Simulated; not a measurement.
# Sc8Pt4, a composed functional: a self-consistent calculation at fixed positions

Program: an electronic-structure code (development build), plane waves with its own PAW datasets. The cell matches entry 2106085 of the Crystallography Open Database, at 1.000 times its volume per atom.

## Input

Lengths are in Å, energies in eV and positions fractional. Keys for the starting density, mixing and convergence are left out.

```yaml
crystal:
  lattice:
    - [6.59147847, 0.0, 0.0]
    - [0.0, 4.49064469, 0.0]
    - [0.0, 0.0, 8.20535078]
  atoms:
    - { symbol: Sc, position: [0.983, 0.25, 0.675] }
    - { symbol: Sc, position: [0.517, 0.75, 0.175] }
    - { symbol: Sc, position: [0.483, 0.25, 0.825] }
    - { symbol: Sc, position: [0.017, 0.75, 0.325] }
    - { symbol: Sc, position: [0.852, 0.25, 0.074] }
    - { symbol: Sc, position: [0.648, 0.75, 0.574] }
    - { symbol: Sc, position: [0.352, 0.25, 0.426] }
    - { symbol: Sc, position: [0.148, 0.75, 0.926] }
    - { symbol: Pt, position: [0.257, 0.25, 0.103] }
    - { symbol: Pt, position: [0.243, 0.75, 0.603] }
    - { symbol: Pt, position: [0.757, 0.25, 0.397] }
    - { symbol: Pt, position: [0.743, 0.75, 0.897] }
kpoints:
  mp_grid: { grid: [3, 4, 3], shift: [0.5, 0.5, 0.5] }
magnetization:
  spin_polarized: false
scf:
  occupations: { method: methfessel_paxton, width: 0.0634 }
  lower_state_search: "off"
hamiltonian:
  pseudopotentials: { kind: paw }
  xc:
    exchange: { pbe: { weight: 1.0, kappa: 0.821, mu: 0.2 } }
    correlation: pbe
basis:
  ecutwfc: 420
```

## Result

- Free energy: -67027.0337 eV per cell, -5585.5861 eV per atom (its zero depends on the PAW datasets)
- Energy extrapolated to zero smearing: -67027.0362 eV per cell
- Valence electrons: 160
- k-points at the start of the run: 8
- Spin: not polarised

Electrons near each atom are the smooth valence density's integral over a sphere (radii in Å: Sc 1.40, Pt 1.40). The spheres may overlap, only waves up to 11 Å⁻¹ are summed, and the values aren't ionic charges.

| Atom | Electrons |
|---|---|
| Sc 1 | 9.50 |
| Sc 2 | 9.50 |
| Sc 3 | 9.50 |
| Sc 4 | 9.50 |
| Sc 5 | 9.69 |
| Sc 6 | 9.69 |
| Sc 7 | 9.69 |
| Sc 8 | 9.69 |
| Pt 9 | 17.08 |
| Pt 10 | 17.08 |
| Pt 11 | 17.08 |
| Pt 12 | 17.08 |

Long-wave Fourier components of the smooth valence density, as its integral over the cell times exp(-iG·r), in electrons:

| h k l | d, Å | Re | Im |
|---|---|---|---|
| 1 0 1 | 5.139 | 0.85 | 0.00 |
| 1 0 -1 | 5.139 | 0.85 | 0.00 |
| 0 0 2 | 4.103 | 15.3 | 0.00 |
| 0 1 1 | 3.939 | -18.6 | 0.00 |
| 0 1 -1 | 3.939 | 18.6 | 0.00 |
| 1 0 2 | 3.483 | -26.7 | 0.00 |
| 1 0 -2 | 3.483 | 26.7 | 0.00 |
| 1 1 1 | 3.381 | -19.8 | 0.00 |
| 1 1 -1 | 3.381 | -19.8 | 0.00 |
| 1 -1 1 | 3.381 | 19.8 | 0.00 |
| 1 -1 -1 | 3.381 | 19.8 | 0.00 |
| 2 0 0 | 3.296 | -28.3 | 0.00 |
| 2 0 1 | 3.058 | 8.57 | 0.00 |
| 2 0 -1 | 3.058 | -8.57 | 0.00 |

This state isn't known to be the ground state.
